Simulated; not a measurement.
# In4Au2Ca, PBE: a self-consistent calculation at fixed positions

Program: an electronic-structure code (development build), plane waves with its own PAW datasets. The cell is a crystal's, with a point defect. It was generated, and needn't be a real material.

## Input

Lengths are in Å, energies in eV and positions fractional. Keys for the starting density, mixing and convergence are left out.

```yaml
crystal:
  lattice:
    - [4.575487, 0.020968, -0.043656]
    - [2.263051, -5.400664, -0.039189]
    - [0.072674, -0.024542, -7.636032]
  atoms:
    - { symbol: In, position: [0.362885, 0.230099, 0.962197] }
    - { symbol: In, position: [0.620291, 0.767479, 0.457391] }
    - { symbol: In, position: [0.653159, 0.752215, 0.04823] }
    - { symbol: In, position: [0.408216, 0.262988, 0.556396] }
    - { symbol: Au, position: [0.801086, 0.401956, 0.702535] }
    - { symbol: Au, position: [0.239761, 0.547628, 0.223438] }
    - { symbol: Ca, position: [0.890364, 0.133638, 0.239605] }
kpoints:
  mp_grid: { grid: [4, 4, 3], shift: [0.0, 0.0, 0.0] }
magnetization:
  spin_polarized: false
scf:
  occupations: { method: fermi_dirac, width: 0.0107 }
  lower_state_search: "off"
hamiltonian:
  pseudopotentials: { kind: paw }
  xc: pbe
basis:
  ecutwfc: 420
```

## Result

- Free energy: -50507.9282 eV per cell, -7215.4183 eV per atom (its zero depends on the PAW datasets)
- Energy extrapolated to zero smearing: -50507.9263 eV per cell
- Valence electrons: 100
- k-points at the start of the run: 26
- Spin: not polarised

Electrons near each atom are the smooth valence density's integral over a sphere (radii in Å: In 1.40, Au 1.40, Ca 1.40). The spheres may overlap, only waves up to 11 Å⁻¹ are summed, and the values aren't ionic charges.

| Atom | Electrons |
|---|---|
| In 1 | 11.53 |
| In 2 | 11.44 |
| In 3 | 11.47 |
| In 4 | 11.58 |
| Au 5 | 17.87 |
| Au 6 | 17.89 |
| Ca 7 | 8.46 |

Long-wave Fourier components of the smooth valence density, as its integral over the cell times exp(-iG·r), in electrons:

| h k l | d, Å | Re | Im |
|---|---|---|---|
| 0 0 1 | 7.635 | -1.37 | -9.08 |
| 0 1 0 | 5.411 | -21.7 | -10.4 |
| 0 1 1 | 4.428 | 21.1 | -0.03 |
| 0 1 -1 | 4.401 | -15.9 | 5.29 |
| 1 0 0 | 4.228 | -15.7 | 5.69 |
| 1 1 0 | 4.200 | -13.0 | 1.39 |
| 0 0 2 | 3.817 | -1.33 | -15.6 |
| 1 0 1 | 3.722 | -12.8 | -9.20 |
| 1 1 1 | 3.711 | 13.9 | -0.65 |
| 1 0 -1 | 3.675 | 16.6 | -4.38 |
| 1 1 -1 | 3.649 | -21.6 | 9.08 |
| 0 1 2 | 3.129 | 12.1 | 17.0 |
| 0 1 -2 | 3.110 | 20.8 | -3.22 |
| 1 0 2 | 2.855 | -20.8 | -1.62 |

This state isn't known to be the ground state.
